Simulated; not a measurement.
# HgMn, a composed functional: a self-consistent calculation at fixed positions

Program: an electronic-structure code (development build), plane waves with its own PAW datasets. The cell matches entry 1522568 of the Crystallography Open Database, at 0.980 times its volume per atom.

## Input

Lengths are in Å, energies in eV and positions fractional. Keys for the starting density, mixing and convergence are left out.

```yaml
crystal:
  lattice:
    - [3.266069, 0.0, 0.0]
    - [0.0, 3.266069, 0.0]
    - [0.0, 0.0, 3.290902]
  atoms:
    - { symbol: Hg, position: [0.0, 0.0, 0.0] }
    - { symbol: Mn, position: [0.5, 0.5, 0.5] }
kpoints:
  mp_grid: { grid: [6, 6, 6], shift: [0.5, 0.5, 0.0] }
magnetization:
  spin_polarized: false
scf:
  occupations: { method: gaussian, width: 0.0326 }
  lower_state_search: "off"
hamiltonian:
  pseudopotentials: { kind: paw }
  xc: { exchange: r2scan, correlation: pbesol }
basis:
  ecutwfc: 500
```

## Result

- Free energy: -17747.1009 eV per cell, -8873.5504 eV per atom (its zero depends on the PAW datasets)
- Energy extrapolated to zero smearing: -17747.1001 eV per cell
- Valence electrons: 35
- k-points at the start of the run: 24
- Spin: not polarised

Electrons near each atom are the smooth valence density's integral over a sphere (radii in Å: Hg 1.40, Mn 1.40). The spheres may overlap, only waves up to 11 Å⁻¹ are summed, and the values aren't ionic charges.

| Atom | Electrons |
|---|---|
| Hg 1 | 18.72 |
| Mn 2 | 14.17 |

Long-wave Fourier components of the smooth valence density, as its integral over the cell times exp(-iG·r), in electrons:

| h k l | d, Å | Re | Im |
|---|---|---|---|
| 0 0 1 | 3.291 | 2.47 | 0.00 |
| 0 1 0 | 3.266 | 2.44 | 0.00 |
| 1 0 0 | 3.266 | 2.44 | 0.00 |
| 0 1 1 | 2.318 | 18.2 | 0.00 |
| 0 1 -1 | 2.318 | 18.2 | 0.00 |
| 1 0 1 | 2.318 | 18.2 | 0.00 |
| 1 0 -1 | 2.318 | 18.2 | 0.00 |
| 1 1 0 | 2.309 | 18.1 | 0.00 |
| 1 -1 0 | 2.309 | 18.1 | 0.00 |
| 1 1 1 | 1.890 | -0.03 | 0.00 |
| 1 1 -1 | 1.890 | -0.03 | 0.00 |
| 1 -1 1 | 1.890 | -0.03 | 0.00 |
| 1 -1 -1 | 1.890 | -0.03 | 0.00 |
| 0 0 2 | 1.645 | 11.4 | 0.00 |

This state isn't known to be the ground state.
